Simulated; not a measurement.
# CH4, r2SCAN: a self-consistent calculation at fixed positions

Program: an electronic-structure code (development build), plane waves with its own PAW datasets. The system is an isolated atom, molecule or cluster in a periodic box.

## Input

Lengths are in Å, energies in eV and positions fractional. Keys for the starting density, mixing and convergence are left out.

```yaml
crystal:
  lattice:
    - [8.817254, 0.0, 0.0]
    - [0.0, 9.005031, 0.0]
    - [0.0, 0.0, 8.723245]
  atoms:
    - { symbol: C, position: [0.534187687, 0.494626211, 0.528202916] }
    - { symbol: H, position: [0.513754802, 0.472875124, 0.414292533] }
    - { symbol: H, position: [0.578321057, 0.598671534, 0.561913802] }
    - { symbol: H, position: [0.409875364, 0.486233812, 0.585707467] }
    - { symbol: H, position: [0.590124636, 0.401328466, 0.582301611] }
kpoints:
  mp_grid: { grid: [1, 1, 1], shift: [0.0, 0.0, 0.0] }
magnetization:
  spin_polarized: false
scf:
  occupations: { method: fermi_dirac, width: 0.0294 }
  lower_state_search: "off"
hamiltonian:
  pseudopotentials: { kind: paw }
  xc: r2scan
basis:
  ecutwfc: 500
```

## Result

- Free energy: -316.3394 eV per cell, -63.2679 eV per atom (its zero depends on the PAW datasets)
- Energy extrapolated to zero smearing: -316.3394 eV per cell
- Valence electrons: 8
- k-points at the start of the run: 1
- Spin: not polarised

Electrons near each atom are the smooth valence density's integral over a sphere (radii in Å: C 1.06, H 0.66). The spheres may overlap, only waves up to 11 Å⁻¹ are summed, and the values aren't ionic charges.

| Atom | Electrons |
|---|---|
| C 1 | 4.60 |
| H 2 | 0.95 |
| H 3 | 0.91 |
| H 4 | 0.75 |
| H 5 | 0.88 |

Long-wave Fourier components of the smooth valence density, as its integral over the cell times exp(-iG·r), in electrons:

| h k l | d, Å | Re | Im |
|---|---|---|---|
| 0 1 0 | 9.005 | -7.22 | -0.36 |
| 1 0 0 | 8.817 | -7.06 | 1.33 |
| 0 0 1 | 8.723 | -7.05 | 1.49 |
| 1 1 0 | 6.300 | 6.45 | -0.80 |
| 1 -1 0 | 6.300 | 6.36 | -1.42 |
| 0 1 1 | 6.266 | 6.43 | -0.99 |
| 0 1 -1 | 6.266 | 6.33 | 1.57 |
| 1 0 1 | 6.201 | 6.01 | -2.43 |
| 1 0 -1 | 6.201 | 6.47 | 0.02 |
| 1 1 1 | 5.107 | -5.56 | 1.85 |
| 1 1 -1 | 5.107 | -5.83 | -0.31 |
| 1 -1 1 | 5.107 | -5.46 | 2.30 |
| 1 -1 -1 | 5.107 | -5.84 | 0.23 |
| 0 2 0 | 4.503 | 5.35 | 0.61 |

This state isn't known to be the ground state.
